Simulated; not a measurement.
# KClO3, a composed functional: a self-consistent calculation at fixed positions

Program: an electronic-structure code (development build), plane waves with its own PAW datasets. The cell is a known structure type with other elements put in, then strained and with its atoms displaced. It was generated, and needn't be a real material.

## Input

Lengths are in Å, energies in eV and positions fractional. Keys for the starting density, mixing and convergence are left out.

```yaml
crystal:
  lattice:
    - [4.439677, 0.045756, 0.083016]
    - [0.355343, 4.290514, 0.093475]
    - [0.395312, 0.370256, 4.426778]
  atoms:
    - { symbol: K, position: [0.011983, 0.000951, 0.986884] }
    - { symbol: Cl, position: [0.4924, 0.497584, 0.513105] }
    - { symbol: O, position: [0.589132, 0.578058, 0.129148] }
    - { symbol: O, position: [0.1179, 0.59276, 0.597028] }
    - { symbol: O, position: [0.59411, 0.114176, 0.540086] }
kpoints:
  mp_grid: { grid: [4, 4, 4], shift: [0.0, 0.5, 0.0] }
magnetization:
  spin_polarized: false
scf:
  occupations: { method: fermi_dirac }
  lower_state_search: "off"
hamiltonian:
  pseudopotentials: { kind: paw }
  xc: { exchange: { slater: 0.39, pbe: 0.61 }, correlation: lyp }
basis:
  ecutwfc: 420
```

## Result

- Free energy: -4250.4501 eV per cell, -850.0900 eV per atom (its zero depends on the PAW datasets)
- Energy extrapolated to zero smearing: -4250.4501 eV per cell
- Valence electrons: 34
- k-points at the start of the run: 32
- Spin: not polarised

Electrons near each atom are the smooth valence density's integral over a sphere (radii in Å: K 1.40, Cl 1.28, O 0.95). The spheres may overlap, only waves up to 11 Å⁻¹ are summed, and the values aren't ionic charges.

| Atom | Electrons |
|---|---|
| K 1 | 7.83 |
| Cl 2 | 7.01 |
| O 3 | 5.52 |
| O 4 | 5.55 |
| O 5 | 5.57 |

Long-wave Fourier components of the smooth valence density, as the integral over the cell of the density times exp(-iG·r), in electrons:

| h k l | d, Å | Re | Im |
|---|---|---|---|
| 0 0 1 | 4.410 | -3.79 | 1.42 |
| 1 0 0 | 4.400 | -3.01 | 1.49 |
| 0 1 0 | 4.265 | -3.04 | 1.81 |
| 1 0 1 | 3.281 | 10.1 | 5.49 |
| 0 1 1 | 3.236 | 6.68 | 4.14 |
| 1 1 0 | 3.196 | 8.69 | 4.60 |
| 1 0 -1 | 2.972 | 3.41 | -2.35 |
| 1 -1 0 | 2.944 | 3.57 | -0.39 |
| 0 1 -1 | 2.920 | 4.19 | 0.56 |
| 1 1 1 | 2.793 | -0.68 | -11.8 |
| 1 -1 -1 | 2.454 | 11.4 | 4.69 |
| 1 -1 1 | 2.443 | 10.5 | -5.70 |
| 1 1 -1 | 2.423 | 9.96 | -7.44 |
| 0 0 2 | 2.205 | 8.96 | -7.94 |

This state isn't known to be the ground state.
